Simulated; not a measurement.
# NaCu, PBE: a self-consistent calculation at fixed positions

Program: an electronic-structure code (development build), plane waves with its own PAW datasets. The cell is a known structure type with other elements put in, at an estimated volume. It was generated, and needn't be a real material.

## Input

Lengths are in Å, energies in eV and positions fractional. Keys for the starting density, mixing and convergence are left out.

```yaml
crystal:
  lattice:
    - [3.060787, 0.0, 0.0]
    - [0.0, 3.060787, 0.0]
    - [0.0, 0.0, 3.060787]
  atoms:
    - { symbol: Na, position: [0.5, 0.5, 0.5] }
    - { symbol: Cu, position: [0.0, 0.0, 0.0] }
kpoints:
  mp_grid: { grid: [6, 6, 6], shift: [0.5, 0.5, 0.5] }
magnetization:
  spin_polarized: false
scf:
  occupations: { method: gaussian, width: 0.0619 }
  lower_state_search: "off"
hamiltonian:
  pseudopotentials: { kind: paw }
  xc: pbe
basis:
  ecutwfc: 420
```

## Result

- Free energy: -8110.2779 eV per cell, -4055.1390 eV per atom (its zero depends on the PAW datasets)
- Energy extrapolated to zero smearing: -8110.2757 eV per cell
- Valence electrons: 28
- k-points at the start of the run: 10
- Spin: not polarised

Electrons near each atom are the smooth valence density's integral over a sphere (radii in Å: Na 1.40, Cu 1.40). The spheres may overlap, only waves up to 11 Å⁻¹ are summed, and the values aren't ionic charges.

| Atom | Electrons |
|---|---|
| Na 1 | 8.80 |
| Cu 2 | 18.33 |

Long-wave Fourier components of the smooth valence density, as its integral over the cell times exp(-iG·r), in electrons:

| h k l | d, Å | Re | Im |
|---|---|---|---|
| 0 0 1 | 3.061 | 8.00 | 0.00 |
| 0 1 0 | 3.061 | 8.00 | 0.00 |
| 1 0 0 | 3.061 | 8.00 | 0.00 |
| 0 1 1 | 2.164 | 17.7 | 0.00 |
| 0 1 -1 | 2.164 | 17.7 | 0.00 |
| 1 0 1 | 2.164 | 17.7 | 0.00 |
| 1 0 -1 | 2.164 | 17.7 | 0.00 |
| 1 1 0 | 2.164 | 17.7 | 0.00 |
| 1 -1 0 | 2.164 | 17.7 | 0.00 |
| 1 1 1 | 1.767 | 5.43 | 0.00 |
| 1 1 -1 | 1.767 | 5.43 | 0.00 |
| 1 -1 1 | 1.767 | 5.43 | 0.00 |
| 1 -1 -1 | 1.767 | 5.43 | 0.00 |
| 0 0 2 | 1.530 | 12.9 | 0.00 |

This state isn't known to be the ground state.
